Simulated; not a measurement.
# CuNiSb2, r2SCAN: a self-consistent calculation at fixed positions

Program: an electronic-structure code (development build), plane waves with its own PAW datasets. The cell is disordered. It was generated, and needn't be a real material.

## Input

Lengths are in Å, energies in eV and positions fractional. Keys for the starting density, mixing and convergence are left out.

```yaml
crystal:
  lattice:
    - [4.43608, -0.480094, -0.24258]
    - [-0.631158, 4.146627, -0.689688]
    - [0.475233, 0.587157, 4.339848]
  atoms:
    - { symbol: Cu, position: [0.173325, 0.372082, 0.18534] }
    - { symbol: Ni, position: [0.81254, 0.40338, 0.718011] }
    - { symbol: Sb, position: [0.761536, 0.771232, 0.236594] }
    - { symbol: Sb, position: [0.284567, 0.935167, 0.609123] }
kpoints:
  mp_grid: { grid: [4, 5, 4], shift: [0.5, 0.5, 0.0] }
magnetization:
  spin_polarized: false
scf:
  occupations: { method: fermi_dirac }
  lower_state_search: "off"
hamiltonian:
  pseudopotentials: { kind: paw }
  xc: r2scan
basis:
  ecutwfc: 500
```

## Result

- Free energy: -25473.2155 eV per cell, -6368.3039 eV per atom (its zero depends on the PAW datasets)
- Energy extrapolated to zero smearing: -25473.1762 eV per cell
- Valence electrons: 67
- k-points at the start of the run: 40
- Spin: not polarised

Electrons near each atom are the smooth valence density's integral over a sphere (radii in Å: Cu 1.40, Ni 1.38, Sb 1.40). The spheres may overlap, only waves up to 11 Å⁻¹ are summed, and the values aren't ionic charges.

| Atom | Electrons |
|---|---|
| Cu 1 | 18.36 |
| Ni 2 | 17.37 |
| Sb 3 | 13.12 |
| Sb 4 | 13.11 |

Long-wave Fourier components of the smooth valence density, as the integral over the cell of the density times exp(-iG·r), in electrons:

| h k l | d, Å | Re | Im |
|---|---|---|---|
| 0 0 1 | 4.399 | -4.38 | -4.02 |
| 1 0 0 | 4.332 | 12.0 | 0.00 |
| 0 1 0 | 4.120 | -12.4 | -5.30 |
| 1 -1 0 | 3.429 | -3.24 | -0.58 |
| 1 0 1 | 3.132 | -6.63 | -3.07 |
| 0 1 -1 | 3.065 | -12.6 | -6.90 |
| 1 0 -1 | 3.043 | 13.1 | 2.84 |
| 0 1 1 | 2.952 | -3.45 | -2.32 |
| 1 -1 1 | 2.778 | 32.4 | -14.3 |
| 1 1 0 | 2.679 | -16.9 | -14.9 |
| 1 -1 -1 | 2.636 | -15.2 | 36.7 |
| 1 1 -1 | 2.295 | -26.8 | -12.0 |
| 1 1 1 | 2.282 | 13.2 | 29.8 |
| 0 0 2 | 2.199 | -24.0 | -20.8 |

This state isn't known to be the ground state. Spin polarisation was switched off, and a magnetic state may lie much lower.
